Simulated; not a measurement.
# Cd, r2SCAN: a self-consistent calculation at fixed positions

Program: an electronic-structure code (development build), plane waves with its own PAW datasets. The system is an isolated atom, molecule or cluster in a periodic box.

## Input

Lengths are in Å, energies in eV and positions fractional. Keys for the starting density, mixing and convergence are left out.

```yaml
crystal:
  lattice:
    - [11.924506, 0.0, 0.0]
    - [0.0, 11.603487, 0.0]
    - [0.0, 0.0, 11.885676]
  atoms:
    - { symbol: Cd, position: [0.923373, 0.904578, 0.722927] }
kpoints:
  mp_grid: { grid: [1, 1, 1], shift: [0.0, 0.0, 0.0] }
magnetization:
  spin_polarized: false
scf:
  occupations: { method: fermi_dirac }
  lower_state_search: "off"
hamiltonian:
  pseudopotentials: { kind: paw }
  xc: r2scan
basis:
  ecutwfc: 500
```

## Result

- Free energy: -8267.1107 eV per cell, -8267.1107 eV per atom (its zero depends on the PAW datasets)
- Energy extrapolated to zero smearing: -8267.1107 eV per cell
- Valence electrons: 20
- k-points at the start of the run: 1
- Spin: not polarised

Electrons near each atom are the smooth valence density's integral over a sphere (radii in Å: Cd 1.40). The spheres may overlap, only waves up to 11 Å⁻¹ are summed, and the values aren't ionic charges.

| Atom | Electrons |
|---|---|
| Cd 1 | 18.60 |

Long-wave Fourier components of the smooth valence density, as its integral over the cell times exp(-iG·r), in electrons:

| h k l | d, Å | Re | Im |
|---|---|---|---|
| 1 0 0 | 11.925 | 17.2 | 8.99 |
| 0 0 1 | 11.886 | -3.28 | 19.1 |
| 0 1 0 | 11.604 | 16.0 | 10.9 |
| 1 0 1 | 8.418 | -11.4 | 15.0 |
| 1 0 -1 | 8.418 | 5.77 | -17.9 |
| 1 1 0 | 8.316 | 8.85 | 16.6 |
| 1 -1 0 | 8.316 | 18.7 | -2.22 |
| 0 1 1 | 8.303 | -13.1 | 13.5 |
| 0 1 -1 | 8.303 | 7.83 | -17.1 |
| 1 1 1 | 6.814 | -17.4 | 5.75 |
| 1 1 -1 | 6.814 | 14.5 | -11.2 |
| 1 -1 1 | 6.814 | -0.95 | 18.3 |
| 1 -1 -1 | 6.814 | -5.20 | -17.5 |
| 2 0 0 | 5.962 | 10.2 | 14.6 |

This state isn't known to be the ground state.
